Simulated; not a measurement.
# Ag4Be8, r2SCAN: a self-consistent calculation at fixed positions

Program: an electronic-structure code (development build), plane waves with its own PAW datasets. The cell is a slab in vacuum. It was generated, and needn't be a real material.

## Input

Lengths are in Å, energies in eV and positions fractional. Keys for the starting density, mixing and convergence are left out.

```yaml
crystal:
  lattice:
    - [4.438316, 0.0, 0.0]
    - [0.131224, 4.320193, 0.0]
    - [0.0, 0.0, 17.080499]
  atoms:
    - { symbol: Ag, position: [0.318483, 0.704036, 0.113203] }
    - { symbol: Ag, position: [0.817141, 0.251451, 0.305908] }
    - { symbol: Ag, position: [0.281107, 0.153546, 0.017247] }
    - { symbol: Ag, position: [0.781846, 0.711774, 0.212955] }
    - { symbol: Be, position: [0.074532, 0.189945, 0.155233] }
    - { symbol: Be, position: [0.563992, 0.743739, 0.34557] }
    - { symbol: Be, position: [0.555489, 0.1771, 0.168498] }
    - { symbol: Be, position: [0.043737, 0.707398, 0.33389] }
    - { symbol: Be, position: [0.822915, 0.432439, 0.066067] }
    - { symbol: Be, position: [0.291613, 0.955906, 0.256122] }
    - { symbol: Be, position: [0.77079, 0.985369, 0.067406] }
    - { symbol: Be, position: [0.308767, 0.455751, 0.251797] }
kpoints:
  mp_grid: { grid: [4, 4, 1], shift: [0.0, 0.5, 0.0] }
magnetization:
  spin_polarized: false
scf:
  occupations: { method: fermi_dirac }
  lower_state_search: "off"
hamiltonian:
  pseudopotentials: { kind: paw }
  xc: r2scan
basis:
  ecutwfc: 500
```

## Result

- Free energy: -31156.0682 eV per cell, -2596.3390 eV per atom (its zero depends on the PAW datasets)
- Energy extrapolated to zero smearing: -31155.9992 eV per cell
- Valence electrons: 92
- k-points at the start of the run: 8
- Spin: not polarised

Electrons near each atom are the smooth valence density's integral over a sphere (radii in Å: Ag 1.40, Be 1.31). The spheres may overlap, only waves up to 11 Å⁻¹ are summed, and the values aren't ionic charges.

| Atom | Electrons |
|---|---|
| Ag 1 | 18.37 |
| Ag 2 | 18.33 |
| Ag 3 | 18.12 |
| Ag 4 | 18.49 |
| Be 5 | 2.21 |
| Be 6 | 1.84 |
| Be 7 | 2.31 |
| Be 8 | 2.14 |
| Be 9 | 1.93 |
| Be 10 | 2.31 |
| Be 11 | 2.09 |
| Be 12 | 2.24 |

Long-wave Fourier components of the smooth valence density, as its integral over the cell times exp(-iG·r), in electrons:

| h k l | d, Å | Re | Im |
|---|---|---|---|
| 0 0 1 | 17.081 | 34.1 | -62.0 |
| 0 0 2 | 8.540 | -13.7 | -20.4 |
| 0 0 3 | 5.694 | 11.8 | 1.14 |
| 1 0 0 | 4.436 | -0.03 | 0.13 |
| 0 1 0 | 4.320 | 1.31 | 1.32 |
| 1 0 1 | 4.294 | 7.09 | -29.0 |
| 1 0 -1 | 4.294 | -24.4 | -21.1 |
| 0 0 4 | 4.270 | 10.3 | -16.2 |
| 0 1 1 | 4.188 | 13.3 | 9.83 |
| 0 1 -1 | 4.188 | -2.86 | -0.10 |
| 1 0 2 | 3.937 | -27.4 | -27.2 |
| 1 0 -2 | 3.937 | 7.57 | -45.1 |
| 0 1 2 | 3.855 | 34.2 | -8.74 |
| 0 1 -2 | 3.855 | -13.0 | -14.3 |

This state isn't known to be the ground state.
